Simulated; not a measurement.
# Sb4Cd4Br4S8O, a composed functional: a self-consistent calculation at fixed positions

Program: an electronic-structure code (development build), plane waves with its own PAW datasets. The cell is a crystal's, with a point defect. It was generated, and needn't be a real material.

## Input

Lengths are in Å, energies in eV and positions fractional. Keys for the starting density, mixing and convergence are left out.

```yaml
crystal:
  lattice:
    - [-0.016423, 7.7332, 0.024866]
    - [6.324762, -1.946813, 0.00252]
    - [0.161602, 3.835659, -9.459776]
  atoms:
    - { symbol: Sb, position: [0.464106, 0.608402, 0.336846] }
    - { symbol: Sb, position: [0.967159, 0.563541, 0.338903] }
    - { symbol: Sb, position: [0.018568, 0.482304, 0.687432] }
    - { symbol: Sb, position: [0.499234, 0.454139, 0.703537] }
    - { symbol: Cd, position: [0.014783, 0.995976, 0.010614] }
    - { symbol: Cd, position: [0.501269, 0.987346, 0.993271] }
    - { symbol: Cd, position: [0.249074, 0.03431, 0.50889] }
    - { symbol: Cd, position: [0.760036, 0.982719, 0.508471] }
    - { symbol: Br, position: [0.254335, 0.755424, 0.927512] }
    - { symbol: Br, position: [0.70902, 0.771467, 0.907102] }
    - { symbol: Br, position: [0.300933, 0.308946, 0.057744] }
    - { symbol: Br, position: [0.784834, 0.246234, 0.081329] }
    - { symbol: S, position: [0.391663, 0.721392, 0.552605] }
    - { symbol: S, position: [0.88426, 0.694432, 0.537367] }
    - { symbol: S, position: [0.101885, 0.260528, 0.451146] }
    - { symbol: S, position: [0.628574, 0.320562, 0.441779] }
    - { symbol: S, position: [0.339717, 0.814453, 0.268515] }
    - { symbol: S, position: [0.816262, 0.820847, 0.23794] }
    - { symbol: S, position: [0.147559, 0.166291, 0.74249] }
    - { symbol: S, position: [0.696434, 0.181081, 0.71004] }
    - { symbol: O, position: [0.069954, 0.341226, 0.938981] }
kpoints:
  mp_grid: { grid: [3, 3, 2], shift: [0.0, 0.5, 0.0] }
magnetization:
  spin_polarized: false
scf:
  occupations: { method: methfessel_paxton, width: 0.0677 }
  lower_state_search: "off"
hamiltonian:
  pseudopotentials: { kind: paw }
  xc: { exchange: r2scan, correlation: pbe }
basis:
  ecutwfc: 500
```

## Result

- Free energy: -78052.1994 eV per cell, -3716.7714 eV per atom (its zero depends on the PAW datasets)
- Energy extrapolated to zero smearing: -78052.1994 eV per cell
- Valence electrons: 222
- k-points at the start of the run: 10
- Spin: not polarised

Electrons near each atom are the smooth valence density's integral over a sphere (radii in Å: Sb 1.40, Cd 1.40, Br 1.40, S 1.32, O 0.95). The spheres may overlap, only waves up to 11 Å⁻¹ are summed, and the values aren't ionic charges.

| Atom | Electrons |
|---|---|
| Sb 1 | 13.48 |
| Sb 2 | 13.30 |
| Sb 3 | 12.79 |
| Sb 4 | 12.77 |
| Cd 5 | 18.74 |
| Cd 6 | 18.90 |
| Cd 7 | 18.84 |
| Cd 8 | 18.83 |
| Br 9 | 6.30 |
| Br 10 | 6.29 |
| Br 11 | 6.13 |
| Br 12 | 6.12 |
| S 13 | 5.64 |
| S 14 | 5.82 |
| S 15 | 5.44 |
| S 16 | 5.40 |
| S 17 | 5.61 |
| S 18 | 5.42 |
| S 19 | 5.37 |
| S 20 | 5.44 |
| O 21 | 5.50 |

Long-wave Fourier components of the smooth valence density, as the integral over the cell of the density times exp(-iG·r), in electrons:

| h k l | d, Å | Re | Im |
|---|---|---|---|
| 0 0 1 | 9.472 | -18.7 | 6.39 |
| 1 0 0 | 6.885 | 5.08 | -4.02 |
| 1 0 1 | 6.879 | 2.92 | -4.45 |
| 0 1 0 | 6.320 | 23.9 | 3.82 |
| 1 -1 0 | 5.491 | 3.62 | 11.9 |
| 1 -1 1 | 5.442 | -3.96 | 7.48 |
| 0 1 1 | 5.298 | 37.6 | -7.14 |
| 0 1 -1 | 5.218 | 0.84 | -2.16 |
| 1 0 -1 | 4.803 | -1.93 | -4.81 |
| 1 0 2 | 4.797 | 8.06 | -7.00 |
| 0 0 2 | 4.736 | 50.4 | 5.14 |
| 1 -1 -1 | 4.269 | -3.20 | 5.12 |
| 1 -1 2 | 4.202 | -0.20 | -1.12 |
| 1 1 1 | 4.131 | -1.78 | -4.07 |

This state isn't known to be the ground state.
